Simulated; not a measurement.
# Sb2Rh2, PBE: a self-consistent calculation at fixed positions

Program: an electronic-structure code (development build), plane waves with its own PAW datasets. The cell is a crystal's, with a point defect. It was generated, and needn't be a real material.

## Input

Lengths are in Å, energies in eV and positions fractional. Keys for the starting density, mixing and convergence are left out.

```yaml
crystal:
  lattice:
    - [0.079997, 3.957843, 0.016438]
    - [4.079186, 0.079997, 0.110095]
    - [1.90681, 1.993123, -6.16894]
  atoms:
    - { symbol: Sb, position: [0.395838, 0.360848, 0.308006] }
    - { symbol: Sb, position: [0.645807, 0.643275, 0.698977] }
    - { symbol: Rh, position: [0.491465, 0.992638, 0.99616] }
    - { symbol: Rh, position: [0.963201, 0.480449, 0.014811] }
kpoints:
  mp_grid: { grid: [5, 5, 3], shift: [0.0, 0.5, 0.0] }
magnetization:
  spin_polarized: false
scf:
  occupations: { method: fermi_dirac }
  lower_state_search: "off"
hamiltonian:
  pseudopotentials: { kind: paw }
  xc: pbe
basis:
  ecutwfc: 420
```

## Result

- Free energy: -25774.3119 eV per cell, -6443.5780 eV per atom (its zero depends on the PAW datasets)
- Energy extrapolated to zero smearing: -25774.2366 eV per cell
- Valence electrons: 64
- k-points at the start of the run: 38
- Spin: not polarised

Electrons near each atom are the smooth valence density's integral over a sphere (radii in Å: Sb 1.40, Rh 1.40). The spheres may overlap, only waves up to 11 Å⁻¹ are summed, and the values aren't ionic charges.

| Atom | Electrons |
|---|---|
| Sb 1 | 13.06 |
| Sb 2 | 13.01 |
| Rh 3 | 16.12 |
| Rh 4 | 16.23 |

Long-wave Fourier components of the smooth valence density, as its integral over the cell times exp(-iG·r), in electrons:

| h k l | d, Å | Re | Im |
|---|---|---|---|
| 0 0 1 | 6.225 | 21.6 | -0.85 |
| 0 1 0 | 3.934 | -13.3 | -0.81 |
| 0 1 1 | 3.810 | -10.8 | 0.92 |
| 1 0 0 | 3.777 | -14.9 | 4.17 |
| 1 0 1 | 3.763 | -8.82 | 2.14 |
| 0 0 2 | 3.113 | 7.68 | -0.90 |
| 0 1 -1 | 2.989 | 16.8 | -1.91 |
| 1 1 1 | 2.895 | -3.83 | -6.75 |
| 1 0 -1 | 2.873 | 14.7 | 1.39 |
| 1 0 2 | 2.854 | 16.6 | -3.48 |
| 0 1 2 | 2.831 | 16.3 | 0.71 |
| 1 -1 0 | 2.783 | -3.50 | -3.13 |
| 1 1 0 | 2.670 | -20.1 | -4.09 |
| 1 1 2 | 2.582 | -26.7 | -1.36 |

This state isn't known to be the ground state.
